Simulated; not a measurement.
# Sb4Pr2Pd2, PBE: a self-consistent calculation at fixed positions

Program: an electronic-structure code (development build), plane waves with its own PAW datasets. The cell is strained, with displaced atoms. It was generated, and needn't be a real material.

## Input

Lengths are in Å, energies in eV and positions fractional. Keys for the starting density, mixing and convergence are left out.

```yaml
crystal:
  lattice:
    - [4.40732, -0.018159, 0.016671]
    - [-0.018159, 4.382674, 0.043564]
    - [0.03657, 0.095561, 9.846211]
  atoms:
    - { symbol: Sb, position: [0.755837, 0.258248, 0.523473] }
    - { symbol: Sb, position: [0.267198, 0.7562, 0.505938] }
    - { symbol: Sb, position: [0.224465, 0.246828, 0.644958] }
    - { symbol: Sb, position: [0.765472, 0.755129, 0.358372] }
    - { symbol: Pr, position: [0.231063, 0.251991, 0.259] }
    - { symbol: Pr, position: [0.740926, 0.751821, 0.765375] }
    - { symbol: Pd, position: [0.758142, 0.260748, 0.99592] }
    - { symbol: Pd, position: [0.274927, 0.758933, 0.006309] }
kpoints:
  mp_grid: { grid: [4, 4, 2], shift: [0.5, 0.0, 0.5] }
magnetization:
  spin_polarized: false
scf:
  occupations: { method: fermi_dirac }
  lower_state_search: "off"
hamiltonian:
  pseudopotentials: { kind: paw }
  xc: pbe
basis:
  ecutwfc: 420
```

## Result

- Free energy: -53745.8563 eV per cell, -6718.2320 eV per atom (its zero depends on the PAW datasets)
- Energy extrapolated to zero smearing: -53745.4081 eV per cell
- Valence electrons: 122
- k-points at the start of the run: 16
- Spin: not polarised

Electrons near each atom are the smooth valence density's integral over a sphere (radii in Å: Sb 1.40, Pr 1.40, Pd 1.40). The spheres may overlap, only waves up to 11 Å⁻¹ are summed, and the values aren't ionic charges.

| Atom | Electrons |
|---|---|
| Sb 1 | 13.73 |
| Sb 2 | 13.68 |
| Sb 3 | 13.69 |
| Sb 4 | 13.48 |
| Pr 5 | 10.45 |
| Pr 6 | 10.47 |
| Pd 7 | 17.00 |
| Pd 8 | 17.00 |

Long-wave Fourier components of the smooth valence density, as its integral over the cell times exp(-iG·r), in electrons:

| h k l | d, Å | Re | Im |
|---|---|---|---|
| 0 0 1 | 9.845 | -10.6 | 2.50 |
| 0 0 2 | 4.922 | 30.3 | -1.88 |
| 1 0 0 | 4.407 | 1.14 | 0.40 |
| 0 1 0 | 4.382 | 0.28 | 0.05 |
| 1 0 1 | 4.034 | -3.27 | 0.44 |
| 0 1 1 | 4.033 | 3.18 | 0.86 |
| 1 0 -1 | 4.011 | -1.82 | 1.87 |
| 0 1 -1 | 3.974 | -4.00 | 0.92 |
| 0 1 2 | 3.305 | -19.7 | 0.95 |
| 1 0 2 | 3.296 | -21.3 | -0.17 |
| 0 0 3 | 3.281 | 23.4 | 4.30 |
| 1 0 -2 | 3.271 | 15.2 | 0.54 |
| 0 1 -2 | 3.241 | 18.7 | 0.66 |
| 1 -1 0 | 3.120 | -12.2 | 3.39 |

This state isn't known to be the ground state.
